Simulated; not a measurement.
# Au4Yb2, a composed functional: a self-consistent calculation at fixed positions

Program: an electronic-structure code (development build), plane waves with its own PAW datasets. The cell is strained, with displaced atoms. It was generated, and needn't be a real material.

## Input

Lengths are in Å, energies in eV and positions fractional. Keys for the starting density, mixing and convergence are left out.

```yaml
crystal:
  lattice:
    - [-1.777282, 1.710361, 4.336129]
    - [3.565217, 0.005429, 0.002136]
    - [1.78814, 5.316241, -4.407418]
  atoms:
    - { symbol: Au, position: [0.42879, 0.273753, 0.769937] }
    - { symbol: Au, position: [0.049778, 0.287246, 0.3461] }
    - { symbol: Au, position: [0.001696, 0.776816, 0.669003] }
    - { symbol: Au, position: [0.541322, 0.603977, 0.202386] }
    - { symbol: Yb, position: [0.043033, 0.073692, 0.995771] }
    - { symbol: Yb, position: [0.456863, 0.94819, 0.466038] }
kpoints:
  mp_grid: { grid: [2, 3, 2], shift: [0, 0, 0] }
magnetization:
  spin_polarized: false
scf:
  occupations: { method: gaussian, width: 0.0255 }
hamiltonian:
  pseudopotentials: { kind: paw }
  xc: { preset: r2scan0, exx: 0.162 }
basis:
  ecutwfc: 500
```

## Result

The hybrid ran on the mesh above. Its free energy and density were then corrected to a 4×5×3 mesh, by adding the change that an r2SCAN run showed between the two meshes.

- Free energy: -80250.4758 eV per cell, -13375.0793 eV per atom (its zero depends on the PAW datasets)
- Valence electrons: 124
- k-points at the start of the run: 8
- Spin: not polarised

Electrons near each atom are the smooth valence density's integral over a sphere (radii in Å: Au 1.40, Yb 1.40). The spheres may overlap, only waves up to 11 Å⁻¹ are summed, and the values aren't ionic charges.

| Atom | Electrons |
|---|---|
| Au 1 | 18.33 |
| Au 2 | 18.29 |
| Au 3 | 18.42 |
| Au 4 | 18.12 |
| Yb 5 | 22.34 |
| Yb 6 | 22.67 |

Long-wave Fourier components of the smooth valence density, as the integral over the cell of the density times exp(-iG·r), in electrons:

| h k l | d, Å | Re | Im |
|---|---|---|---|
| 0 0 1 | 6.561 | -10.4 | -2.56 |
| 1 0 0 | 4.432 | 1.19 | -18.0 |
| 1 0 -1 | 4.354 | 10.7 | -3.39 |
| 0 1 0 | 3.301 | 19.2 | -6.90 |
| 1 -1 -1 | 3.298 | 0.28 | 0.53 |
| 0 0 2 | 3.281 | -0.74 | 5.22 |
| 1 0 1 | 3.235 | 19.5 | 7.89 |
| 1 0 -2 | 3.146 | 2.67 | -3.19 |
| 0 1 1 | 3.127 | -2.94 | -2.71 |
| 1 -1 0 | 3.118 | 20.7 | -1.14 |
| 1 -1 -2 | 2.801 | 0.85 | 21.5 |
| 0 1 -1 | 2.798 | -2.88 | -18.3 |
| 0 1 2 | 2.506 | 54.6 | 7.45 |
| 1 -1 1 | 2.498 | 58.8 | 2.31 |

This state isn't known to be the ground state.
